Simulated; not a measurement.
# O4Bi2ILu, RPBE: a self-consistent calculation at fixed positions

Program: an electronic-structure code (development build), plane waves with its own PAW datasets. The cell is a known structure type with other elements put in, then strained and with its atoms displaced. It was generated, and needn't be a real material.

## Input

Lengths are in Å, energies in eV and positions fractional. Keys for the starting density, mixing and convergence are left out.

```yaml
crystal:
  lattice:
    - [3.969026, 0.003915, -0.003414]
    - [0.003915, 3.928867, -0.021783]
    - [-0.008387, -0.053507, 9.612662]
  atoms:
    - { symbol: O, position: [0.013054, 0.485524, 0.143192] }
    - { symbol: O, position: [0.482435, 0.975566, 0.140926] }
    - { symbol: O, position: [0.004584, 0.491065, 0.867486] }
    - { symbol: O, position: [0.486093, 0.027281, 0.87294] }
    - { symbol: Bi, position: [0.466146, 0.485891, 0.268716] }
    - { symbol: Bi, position: [0.4884, 0.497998, 0.74238] }
    - { symbol: I, position: [0.009897, 0.015242, 0.490579] }
    - { symbol: Lu, position: [0.974306, 0.00813, 0.005009] }
kpoints:
  mp_grid: { grid: [5, 5, 2], shift: [0.5, 0.5, 0.0] }
magnetization:
  spin_polarized: false
scf:
  occupations: { method: fermi_dirac }
  lower_state_search: "off"
hamiltonian:
  pseudopotentials: { kind: paw }
  xc: rpbe
basis:
  ecutwfc: 420
```

## Result

- Free energy: -49372.1946 eV per cell, -6171.5243 eV per atom (its zero depends on the PAW datasets)
- Energy extrapolated to zero smearing: -49372.1946 eV per cell
- Valence electrons: 96
- k-points at the start of the run: 26
- Spin: not polarised

Electrons near each atom are the smooth valence density's integral over a sphere (radii in Å: O 0.95, Bi 1.40, I 1.40, Lu 1.40). The spheres may overlap, only waves up to 11 Å⁻¹ are summed, and the values aren't ionic charges.

| Atom | Electrons |
|---|---|
| O 1 | 5.68 |
| O 2 | 5.66 |
| O 3 | 5.66 |
| O 4 | 5.66 |
| Bi 5 | 12.68 |
| Bi 6 | 12.63 |
| I 7 | 15.14 |
| Lu 8 | 22.87 |

Long-wave Fourier components of the smooth valence density, as its integral over the cell times exp(-iG·r), in electrons:

| h k l | d, Å | Re | Im |
|---|---|---|---|
| 0 0 1 | 9.612 | 20.9 | -2.24 |
| 0 0 2 | 4.806 | 9.55 | 2.04 |
| 1 0 0 | 3.969 | 12.2 | -2.02 |
| 0 1 0 | 3.929 | 12.1 | -4.02 |
| 1 0 -1 | 3.671 | 10.0 | 4.47 |
| 1 0 1 | 3.666 | 6.94 | 1.60 |
| 0 1 -1 | 3.651 | 8.78 | 1.14 |
| 0 1 1 | 3.623 | 9.26 | -1.78 |
| 0 0 3 | 3.204 | -4.34 | -2.20 |
| 1 0 -2 | 3.063 | 42.3 | 5.45 |
| 0 1 -2 | 3.058 | 42.1 | -0.07 |
| 1 0 2 | 3.058 | 42.7 | 3.60 |
| 0 1 2 | 3.025 | 44.9 | -2.09 |
| 1 1 0 | 2.795 | 22.8 | 2.15 |

This state isn't known to be the ground state.
